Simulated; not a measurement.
# F4Se4La4, PBE: a self-consistent calculation at fixed positions

Program: an electronic-structure code (development build), plane waves with its own PAW datasets. The cell is a crystal's, with a point defect. It was generated, and needn't be a real material.

## Input

Lengths are in Å, energies in eV and positions fractional. Keys for the starting density, mixing and convergence are left out.

```yaml
crystal:
  lattice:
    - [8.169944, 0.013704, -0.023]
    - [0.006852, 4.191797, -0.011101]
    - [-0.01984, -0.019151, 7.100767]
  atoms:
    - { symbol: F, position: [0.372468, 0.244144, 0.003269] }
    - { symbol: F, position: [0.875164, 0.269943, 0.980621] }
    - { symbol: F, position: [0.10894, 0.73608, 0.980169] }
    - { symbol: Se, position: [0.604242, 0.764179, 0.010206] }
    - { symbol: La, position: [0.142252, 0.256303, 0.207257] }
    - { symbol: La, position: [0.627731, 0.168711, 0.262657] }
    - { symbol: La, position: [0.360237, 0.800162, 0.695391] }
    - { symbol: La, position: [0.884488, 0.821241, 0.785858] }
    - { symbol: F, position: [0.185185, 0.241638, 0.659616] }
    - { symbol: Se, position: [0.6277, 0.283053, 0.635479] }
    - { symbol: Se, position: [0.371078, 0.733586, 0.350718] }
    - { symbol: Se, position: [0.839902, 0.768093, 0.358804] }
kpoints:
  mp_grid: { grid: [3, 4, 3], shift: [0.5, 0.5, 0.5] }
magnetization:
  spin_polarized: false
scf:
  occupations: { method: fermi_dirac }
  lower_state_search: "off"
hamiltonian:
  pseudopotentials: { kind: paw }
  xc: pbe
basis:
  ecutwfc: 420
```

## Result

- Free energy: -50127.9280 eV per cell, -4177.3273 eV per atom (its zero depends on the PAW datasets)
- Energy extrapolated to zero smearing: -50127.9112 eV per cell
- Valence electrons: 136
- k-points at the start of the run: 18
- Spin: not polarised

Electrons near each atom are the smooth valence density's integral over a sphere (radii in Å: F 0.96, Se 1.40, La 1.40). The spheres may overlap, only waves up to 11 Å⁻¹ are summed, and the values aren't ionic charges.

| Atom | Electrons |
|---|---|
| F 1 | 6.68 |
| F 2 | 6.70 |
| F 3 | 6.72 |
| Se 4 | 15.42 |
| La 5 | 8.09 |
| La 6 | 8.63 |
| La 7 | 8.34 |
| La 8 | 8.23 |
| F 9 | 6.68 |
| Se 10 | 15.23 |
| Se 11 | 15.44 |
| Se 12 | 15.26 |

Long-wave Fourier components of the smooth valence density, as the integral over the cell of the density times exp(-iG·r), in electrons:

| h k l | d, Å | Re | Im |
|---|---|---|---|
| 1 0 0 | 8.170 | -16.7 | 9.97 |
| 0 0 1 | 7.101 | 3.98 | -6.55 |
| 1 0 -1 | 5.374 | 5.18 | 0.16 |
| 1 0 1 | 5.345 | 3.70 | 0.94 |
| 0 1 0 | 4.192 | 5.40 | 13.7 |
| 2 0 0 | 4.085 | -8.47 | 1.01 |
| 1 1 0 | 3.735 | -1.93 | 2.09 |
| 1 -1 0 | 3.724 | 2.33 | 3.42 |
| 0 1 -1 | 3.618 | -13.7 | 1.34 |
| 0 1 1 | 3.601 | 15.9 | 0.24 |
| 0 0 2 | 3.550 | 1.27 | 4.36 |
| 2 0 -1 | 3.549 | -0.19 | -12.6 |
| 2 0 1 | 3.532 | 20.9 | -9.27 |
| 1 1 -1 | 3.315 | -9.49 | -13.8 |

This state isn't known to be the ground state.
